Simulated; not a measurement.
# Si2Ca2, r2SCAN: a self-consistent calculation at fixed positions

Program: an electronic-structure code (development build), plane waves with its own PAW datasets. The cell matches entry 1537395 of the Crystallography Open Database, at 0.994 times its volume per atom.

## Input

Lengths are in Å, energies in eV and positions fractional. Keys for the starting density, mixing and convergence are left out.

```yaml
crystal:
  lattice:
    - [-3.902185, 0.0, 0.0]
    - [0.0, -4.580825, 0.0]
    - [0.0, 2.290413, 5.386711]
  atoms:
    - { symbol: Si, position: [0.75, 0.07, 0.14] }
    - { symbol: Si, position: [0.25, 0.93, 0.86] }
    - { symbol: Ca, position: [0.75, 0.36, 0.72] }
    - { symbol: Ca, position: [0.25, 0.64, 0.28] }
kpoints:
  mp_grid: { grid: [5, 4, 4], shift: [0.5, 0.0, 0.0] }
magnetization:
  spin_polarized: false
scf:
  occupations: { method: fermi_dirac }
  lower_state_search: "off"
hamiltonian:
  pseudopotentials: { kind: paw }
  xc: r2scan
basis:
  ecutwfc: 500
```

## Result

- Free energy: -4923.9413 eV per cell, -1230.9853 eV per atom (its zero depends on the PAW datasets)
- Energy extrapolated to zero smearing: -4923.9167 eV per cell
- Valence electrons: 28
- k-points at the start of the run: 21
- Spin: not polarised

Electrons near each atom are the smooth valence density's integral over a sphere (radii in Å: Si 1.40, Ca 1.40). The spheres may overlap, only waves up to 11 Å⁻¹ are summed, and the values aren't ionic charges.

| Atom | Electrons |
|---|---|
| Si 1 | 3.33 |
| Si 2 | 3.33 |
| Ca 3 | 8.44 |
| Ca 4 | 8.44 |

Long-wave Fourier components of the smooth valence density, as its integral over the cell times exp(-iG·r), in electrons:

| h k l | d, Å | Re | Im |
|---|---|---|---|
| 0 0 1 | 5.387 | 0.60 | 0.00 |
| 0 1 0 | 4.216 | -5.16 | 0.00 |
| 0 1 -1 | 4.216 | -5.16 | 0.00 |
| 1 0 1 | 3.160 | -9.29 | 0.00 |
| 1 0 -1 | 3.160 | 9.29 | 0.00 |
| 1 1 -1 | 2.864 | -9.14 | 0.00 |
| 1 -1 1 | 2.864 | 9.14 | 0.00 |
| 1 1 0 | 2.864 | 9.14 | 0.00 |
| 1 -1 0 | 2.864 | -9.14 | 0.00 |
| 0 1 1 | 2.826 | 9.73 | 0.00 |
| 0 1 -2 | 2.826 | 9.73 | 0.00 |
| 0 0 2 | 2.693 | -9.96 | 0.00 |
| 0 2 -1 | 2.290 | 8.87 | 0.00 |
| 1 1 1 | 2.289 | 4.57 | 0.00 |

This state isn't known to be the ground state.
